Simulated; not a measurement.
# Ga2CdS4, B3LYP: a self-consistent calculation at fixed positions

Program: an electronic-structure code (development build), plane waves with its own PAW datasets. The cell matches entry 1537372 of the Crystallography Open Database, at 1.044 times its volume per atom.

## Input

Lengths are in Å, energies in eV and positions fractional. Keys for the starting density, mixing and convergence are left out.

```yaml
crystal:
  lattice:
    - [0.0, 5.657208, 0.0]
    - [5.657208, 0.0, 0.0]
    - [2.828604, 2.828604, -5.110358]
  atoms:
    - { symbol: Ga, position: [0.5, 0.5, 0.0] }
    - { symbol: Ga, position: [0.75, 0.25, 0.5] }
    - { symbol: Cd, position: [0.0, 0.0, 0.0] }
    - { symbol: S, position: [0.4, 0.41, 0.72] }
    - { symbol: S, position: [0.59, 0.12, 0.28] }
    - { symbol: S, position: [0.88, 0.87, 0.72] }
    - { symbol: S, position: [0.13, 0.6, 0.28] }
kpoints:
  mp_grid: { grid: [2, 2, 2], shift: [0, 0, 0] }
magnetization:
  spin_polarized: false
scf:
  occupations: { method: fermi_dirac }
hamiltonian:
  pseudopotentials: { kind: paw }
  xc: b3lyp
basis:
  ecutwfc: 420
```

## Result

The hybrid ran on the mesh above. Its free energy and density were then corrected to a 4×4×4 mesh, by adding the change that a BLYP run showed between the two meshes.

- Free energy: -19484.6267 eV per cell, -2783.5181 eV per atom (its zero depends on the PAW datasets)
- Valence electrons: 70
- k-points at the start of the run: 4
- Spin: not polarised

Electrons near each atom are the smooth valence density's integral over a sphere (radii in Å: Ga 1.40, Cd 1.40, S 1.32). The spheres may overlap, only waves up to 11 Å⁻¹ are summed, and the values aren't ionic charges.

| Atom | Electrons |
|---|---|
| Ga 1 | 12.07 |
| Ga 2 | 12.18 |
| Cd 3 | 18.70 |
| S 4 | 5.36 |
| S 5 | 5.36 |
| S 6 | 5.36 |
| S 7 | 5.36 |

Long-wave Fourier components of the smooth valence density, as its integral over the cell times exp(-iG·r), in electrons:

| h k l | d, Å | Re | Im |
|---|---|---|---|
| 0 0 1 | 5.110 | 13.6 | 0.00 |
| 0 1 0 | 4.950 | 4.85 | -10.5 |
| 0 1 1 | 4.950 | 4.85 | 10.5 |
| 1 0 0 | 4.950 | 4.85 | 10.5 |
| 1 0 1 | 4.950 | 4.85 | -10.5 |
| 1 1 1 | 4.000 | 15.7 | 0.00 |
| 1 -1 0 | 4.000 | 15.7 | 0.00 |
| 1 1 0 | 3.150 | 32.4 | 11.3 |
| 1 1 2 | 3.150 | 32.4 | -11.3 |
| 1 -1 1 | 3.150 | 32.4 | 11.3 |
| 1 -1 -1 | 3.150 | 32.4 | -11.3 |
| 0 1 2 | 2.918 | 5.20 | -8.90 |
| 0 1 -1 | 2.918 | 5.20 | 8.90 |
| 1 0 2 | 2.918 | 5.20 | 8.90 |

This state isn't known to be the ground state.
